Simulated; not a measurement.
# Ti2C2, PBE +U: a self-consistent calculation at fixed positions

Program: an electronic-structure code (development build), plane waves with its own PAW datasets. The cell is strained, with displaced atoms. It was generated, and needn't be a real material.

## Input

Lengths are in Å, energies in eV and positions fractional. Keys for the starting density, mixing and convergence are left out.

```yaml
crystal:
  lattice:
    - [-4.317897, 2.175986, 2.227615]
    - [2.144692, 0.041222, 2.15788]
    - [2.157447, 2.144517, 0.028466]
  atoms:
    - { symbol: Ti, position: [0.001974, 0.9929, 0.019496] }
    - { symbol: Ti, position: [0.497575, 0.490824, 0.506959] }
    - { symbol: C, position: [0.251013, 0.757575, 0.735788] }
    - { symbol: C, position: [0.747661, 0.249953, 0.263722] }
kpoints:
  mp_grid: { grid: [4, 7, 7], shift: [0.5, 0.5, 0.0] }
magnetization:
  spin_polarized: false
scf:
  occupations: { method: fermi_dirac }
  lower_state_search: "off"
hamiltonian:
  pseudopotentials: { kind: paw }
  xc: pbe
  hubbard:
    projectors: all-electron-ortho-atomic
    sites: [{ species: Ti, l: d, u_eff: 3.64 }]
basis:
  ecutwfc: 420
```

## Result

- Free energy: -5497.4673 eV per cell, -1374.3668 eV per atom (its zero depends on the PAW datasets)
- Energy extrapolated to zero smearing: -5497.4595 eV per cell
- Valence electrons: 32
- k-points at the start of the run: 98
- Spin: not polarised

Electrons near each atom are the smooth valence density's integral over a sphere (radii in Å: Ti 1.40, C 1.06). The spheres may overlap, only waves up to 11 Å⁻¹ are summed, and the values aren't ionic charges.

| Atom | Electrons |
|---|---|
| Ti 1 | 11.52 |
| Ti 2 | 11.55 |
| C 3 | 4.02 |
| C 4 | 3.98 |

Eigenvalues of the Hubbard occupation matrices (for one spin):

- Ti 1 3d: 0.18 0.19 0.20 0.37 0.39
- Ti 2 3d: 0.19 0.19 0.19 0.38 0.39

Long-wave Fourier components of the smooth valence density, as its integral over the cell times exp(-iG·r), in electrons:

| h k l | d, Å | Re | Im |
|---|---|---|---|
| 1 0 0 | 5.048 | -0.07 | -0.27 |
| 1 -1 -1 | 2.602 | 0.30 | 0.43 |
| 0 1 0 | 2.577 | 0.10 | -0.08 |
| 0 0 1 | 2.566 | -0.41 | -0.49 |
| 2 0 0 | 2.524 | 8.47 | 0.00 |
| 0 1 1 | 2.512 | 8.44 | -0.31 |
| 1 0 -1 | 2.468 | 8.31 | 1.03 |
| 1 -1 0 | 2.449 | 8.27 | -0.71 |
| 1 1 0 | 2.167 | 13.6 | 0.48 |
| 2 -1 -1 | 2.155 | 13.4 | 0.45 |
| 1 0 1 | 2.141 | 13.2 | -0.81 |
| 1 1 1 | 2.009 | -0.16 | -0.57 |
| 2 0 -1 | 1.981 | 0.27 | 0.12 |
| 2 -1 0 | 1.956 | -0.02 | -0.19 |

This state isn't known to be the ground state.
